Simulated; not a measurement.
# Ba8Cd8As12, PBEsol: a self-consistent calculation at fixed positions

Program: an electronic-structure code (development build), plane waves with its own PAW datasets. The cell is a slab in vacuum. It was generated, and needn't be a real material.

## Input

Lengths are in Å, energies in eV and positions fractional. Keys for the starting density, mixing and convergence are left out.

```yaml
crystal:
  lattice:
    - [4.636548, 0.0, 0.0]
    - [-2.304199, 8.798747, 0.0]
    - [0.0, 0.0, 36.94853124]
  atoms:
    - { symbol: Ba, position: [0.356403, 0.823306, 0.26149234] }
    - { symbol: Ba, position: [0.80673, 0.717179, 0.54417068] }
    - { symbol: Ba, position: [0.935016, 0.069656, 0.35357652] }
    - { symbol: Ba, position: [0.418031, 0.959608, 0.64010255] }
    - { symbol: Ba, position: [0.751632, 0.666579, 0.4459197] }
    - { symbol: Ba, position: [0.22858, 0.521205, 0.72608189] }
    - { symbol: Ba, position: [0.03523, 0.188244, 0.46710945] }
    - { symbol: Ba, position: [0.541449, 0.094118, 0.75264714] }
    - { symbol: Cd, position: [0.284431, 0.708344, 0.36307619] }
    - { symbol: Cd, position: [0.763601, 0.612377, 0.65005826] }
    - { symbol: Cd, position: [0.032365, 0.228924, 0.26678283] }
    - { symbol: Cd, position: [0.501616, 0.119455, 0.54487221] }
    - { symbol: Cd, position: [0.658311, 0.37167, 0.35951054] }
    - { symbol: Cd, position: [0.070599, 0.326992, 0.63528875] }
    - { symbol: Cd, position: [0.641831, 0.501872, 0.26546557] }
    - { symbol: Cd, position: [0.12008, 0.407627, 0.55256045] }
    - { symbol: As, position: [0.41087, 0.895351, 0.42554191] }
    - { symbol: As, position: [0.831466, 0.836295, 0.71475569] }
    - { symbol: As, position: [0.364877, 0.865201, 0.47795896] }
    - { symbol: As, position: [0.789014, 0.738796, 0.76995026] }
    - { symbol: As, position: [0.14004, 0.510014, 0.23004974] }
    - { symbol: As, position: [0.646962, 0.390531, 0.51642561] }
    - { symbol: As, position: [0.102233, 0.400379, 0.40167871] }
    - { symbol: As, position: [0.573018, 0.340874, 0.67937005] }
    - { symbol: As, position: [0.578486, 0.192298, 0.3006796] }
    - { symbol: As, position: [0.94543, 0.067673, 0.58880493] }
    - { symbol: As, position: [0.802304, 0.733994, 0.32527532] }
    - { symbol: As, position: [0.172428, 0.590394, 0.60031863] }
kpoints:
  mp_grid: { grid: [4, 2, 1], shift: [0.0, 0.0, 0.0] }
magnetization:
  spin_polarized: false
scf:
  occupations: { method: fermi_dirac }
  lower_state_search: "off"
hamiltonian:
  pseudopotentials: { kind: paw }
  xc: pbesol
efield:
  axis: 3
  dipole_correction: true
  amplitude: 0.111
basis:
  ecutwfc: 420
```

## Result

- Free energy: -170141.1556 eV per cell, -6076.4698 eV per atom (its zero depends on the PAW datasets)
- Energy extrapolated to zero smearing: -170141.0455 eV per cell
- Valence electrons: 420
- k-points at the start of the run: 6
- Spin: not polarised

Electrons near each atom are the smooth valence density's integral over a sphere (radii in Å: Ba 1.40, Cd 1.40, As 1.40). The spheres may overlap, only waves up to 11 Å⁻¹ are summed, and the values aren't ionic charges.

| Atom | Electrons |
|---|---|
| Ba 1 | 7.36 |
| Ba 2 | 7.39 |
| Ba 3 | 7.40 |
| Ba 4 | 7.36 |
| Ba 5 | 7.42 |
| Ba 6 | 7.37 |
| Ba 7 | 7.35 |
| Ba 8 | 7.31 |
| Cd 9 | 18.68 |
| Cd 10 | 18.72 |
| Cd 11 | 18.77 |
| Cd 12 | 18.70 |
| Cd 13 | 18.72 |
| Cd 14 | 18.71 |
| Cd 15 | 18.72 |
| Cd 16 | 18.89 |
| As 17 | 14.64 |
| As 18 | 14.10 |
| As 19 | 14.62 |
| As 20 | 14.07 |
| As 21 | 13.98 |
| As 22 | 14.15 |
| As 23 | 14.01 |
| As 24 | 14.03 |
| As 25 | 14.17 |
| As 26 | 13.99 |
| As 27 | 13.99 |
| As 28 | 14.19 |

Long-wave Fourier components of the smooth valence density, as its integral over the cell times exp(-iG·r), in electrons:

| h k l | d, Å | Re | Im |
|---|---|---|---|
| 0 0 1 | 36.949 | -233 | -18.8 |
| 0 0 2 | 18.474 | -48.6 | -8.21 |
| 0 0 3 | 12.316 | 79.4 | 45.5 |
| 0 0 4 | 9.237 | 18.6 | -37.0 |
| 0 1 0 | 8.799 | -57.2 | -11.1 |
| 0 1 1 | 8.559 | 6.39 | 30.9 |
| 0 1 -1 | 8.559 | 35.9 | 0.86 |
| 0 1 2 | 7.944 | 5.02 | 4.10 |
| 0 1 -2 | 7.944 | 53.1 | -29.2 |
| 0 0 5 | 7.390 | -10.6 | 3.66 |
| 0 1 3 | 7.159 | 27.4 | -34.2 |
| 0 1 -3 | 7.159 | -86.8 | 30.0 |
| 0 1 4 | 6.371 | -15.3 | -6.21 |
| 0 1 -4 | 6.371 | 43.0 | 2.29 |

This state isn't known to be the ground state.
